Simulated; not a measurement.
# Fe2Ni4O8, a composed functional: a self-consistent calculation at fixed positions

Program: an electronic-structure code (development build), plane waves with its own PAW datasets. The cell is a known structure type with other elements put in, at an estimated volume. It was generated, and needn't be a real material.

## Input

Lengths are in Å, energies in eV and positions fractional. Keys for the starting density, mixing and convergence are left out.

```yaml
crystal:
  lattice:
    - [0.0, 3.89245207, 3.89245207]
    - [3.89245207, 0.0, 3.89245207]
    - [3.89245207, 3.89245207, 0.0]
  atoms:
    - { symbol: Fe, position: [0.125, 0.125, 0.125] }
    - { symbol: Fe, position: [0.875, 0.875, 0.875] }
    - { symbol: Ni, position: [0.5, 0.5, 0.5] }
    - { symbol: Ni, position: [0.0, 0.5, 0.5] }
    - { symbol: Ni, position: [0.5, 0.5, 0.0] }
    - { symbol: Ni, position: [0.5, 0.0, 0.5] }
    - { symbol: O, position: [0.2635, 0.2635, 0.2635] }
    - { symbol: O, position: [0.2905, 0.7365, 0.7365] }
    - { symbol: O, position: [0.2635, 0.2635, 0.7095] }
    - { symbol: O, position: [0.7365, 0.2905, 0.7365] }
    - { symbol: O, position: [0.7095, 0.2635, 0.2635] }
    - { symbol: O, position: [0.7365, 0.7365, 0.7365] }
    - { symbol: O, position: [0.2635, 0.7095, 0.2635] }
    - { symbol: O, position: [0.7365, 0.7365, 0.2905] }
kpoints:
  mp_grid: { grid: [4, 4, 4], shift: [0.0, 0.0, 0.0] }
magnetization:
  spin_polarized: false
scf:
  occupations: { method: fermi_dirac }
  lower_state_search: "off"
hamiltonian:
  pseudopotentials: { kind: paw }
  xc: { exchange: r2scan, correlation: pbe }
basis:
  ecutwfc: 500
```

## Result

- Free energy: -36889.8812 eV per cell, -2634.9915 eV per atom (its zero depends on the PAW datasets)
- Energy extrapolated to zero smearing: -36889.7116 eV per cell
- Valence electrons: 152
- k-points at the start of the run: 8
- Spin: not polarised

Electrons near each atom are the smooth valence density's integral over a sphere (radii in Å: Fe 1.40, Ni 1.38, O 0.95). The spheres may overlap, only waves up to 11 Å⁻¹ are summed, and the values aren't ionic charges.

| Atom | Electrons |
|---|---|
| Fe 1 | 16.59 |
| Fe 2 | 16.59 |
| Ni 3 | 19.58 |
| Ni 4 | 19.58 |
| Ni 5 | 19.58 |
| Ni 6 | 19.58 |
| O 7 | 5.86 |
| O 8 | 5.86 |
| O 9 | 5.86 |
| O 10 | 5.86 |
| O 11 | 5.86 |
| O 12 | 5.86 |
| O 13 | 5.86 |
| O 14 | 5.86 |

Long-wave Fourier components of the smooth valence density, as its integral over the cell times exp(-iG·r), in electrons:

| h k l | d, Å | Re | Im |
|---|---|---|---|
| 1 1 1 | 4.495 | 17.4 | 0.00 |
| 0 0 1 | 4.495 | -17.4 | 0.00 |
| 0 1 0 | 4.495 | -17.4 | 0.00 |
| 1 0 0 | 4.495 | -17.4 | 0.00 |
| 1 1 2 | 2.752 | -22.5 | 0.00 |
| 1 2 1 | 2.752 | -22.5 | 0.00 |
| 1 -1 0 | 2.752 | 22.5 | 0.00 |
| 2 1 1 | 2.752 | -22.5 | 0.00 |
| 0 1 -1 | 2.752 | 22.5 | 0.00 |
| 1 0 -1 | 2.752 | 22.5 | 0.00 |
| 0 1 2 | 2.347 | -36.0 | 0.00 |
| 0 2 1 | 2.347 | -36.0 | 0.00 |
| 1 0 2 | 2.347 | -36.0 | 0.00 |
| 1 2 2 | 2.347 | -36.0 | 0.00 |

This state isn't known to be the ground state.
